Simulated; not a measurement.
# Pb2Ti2O6, r2SCAN: a self-consistent calculation at fixed positions

Program: an electronic-structure code (development build), plane waves with its own PAW datasets. The cell matches entry 9011192 of the Crystallography Open Database, at 0.998 times its volume per atom.

## Input

Lengths are in Å, energies in eV and positions fractional. Keys for the starting density, mixing and convergence are left out.

```yaml
crystal:
  lattice:
    - [3.90244736, 3.90244736, 0.0]
    - [0.0, 3.90244736, 4.15328328]
    - [3.90244736, 0.0, 4.15328328]
  atoms:
    - { symbol: Pb, position: [0.0, 0.0, 0.0] }
    - { symbol: Pb, position: [0.5, 0.5, 0.5] }
    - { symbol: Ti, position: [0.2305, 0.2695, 0.2695] }
    - { symbol: Ti, position: [0.7305, 0.7695, 0.7695] }
    - { symbol: O, position: [0.443, 0.057, 0.057] }
    - { symbol: O, position: [0.943, 0.557, 0.557] }
    - { symbol: O, position: [0.4415, 0.5585, 0.0585] }
    - { symbol: O, position: [0.9415, 0.0585, 0.5585] }
    - { symbol: O, position: [0.4415, 0.0585, 0.5585] }
    - { symbol: O, position: [0.9415, 0.5585, 0.0585] }
kpoints:
  mp_grid: { grid: [4, 4, 4], shift: [0.0, 0.5, 0.5] }
magnetization:
  spin_polarized: true
scf:
  occupations: { method: fermi_dirac, width: 0.0314 }
hamiltonian:
  pseudopotentials: { kind: paw }
  xc: r2scan
basis:
  ecutwfc: 500
```

## Result

- Free energy: -32271.7775 eV per cell, -3227.1778 eV per atom (its zero depends on the PAW datasets)
- Energy extrapolated to zero smearing: -32271.7775 eV per cell
- Valence electrons: 88
- k-points at the start of the run: 11
- Spin: collinear, with every site's spin moment under 0.01 μB

Electrons near each atom are the smooth valence density's integral over a sphere (radii in Å: Pb 1.40, Ti 1.40, O 0.95). The spheres may overlap, only waves up to 11 Å⁻¹ are summed, and the values aren't ionic charges.

| Atom | Electrons |
|---|---|
| Pb 1 | 11.82 |
| Pb 2 | 11.82 |
| Ti 3 | 12.00 |
| Ti 4 | 12.00 |
| O 5 | 5.73 |
| O 6 | 5.73 |
| O 7 | 5.75 |
| O 8 | 5.75 |
| O 9 | 5.75 |
| O 10 | 5.75 |

Long-wave Fourier components of the smooth valence density, as its integral over the cell times exp(-iG·r), in electrons:

| h k l | d, Å | Re | Im |
|---|---|---|---|
| 0 1 1 | 4.153 | -5.39 | 11.3 |
| 1 0 1 | 3.902 | -8.65 | 0.00 |
| 1 1 0 | 3.902 | -8.65 | 0.00 |
| 1 0 -1 | 2.844 | 20.8 | -2.38 |
| 1 1 2 | 2.844 | 20.8 | 2.38 |
| 1 2 1 | 2.844 | 20.8 | 2.38 |
| 1 -1 0 | 2.844 | 20.8 | -2.38 |
| 0 1 -1 | 2.759 | 18.4 | 0.00 |
| 2 1 1 | 2.759 | 18.4 | 0.00 |
| 0 2 0 | 2.298 | 16.1 | -11.9 |
| 0 0 2 | 2.298 | 16.1 | -11.9 |
| 2 0 0 | 2.298 | 16.1 | 11.9 |
| 2 2 2 | 2.298 | 16.1 | -11.9 |
| 0 2 2 | 2.077 | 20.1 | -23.9 |

This state isn't known to be the ground state.
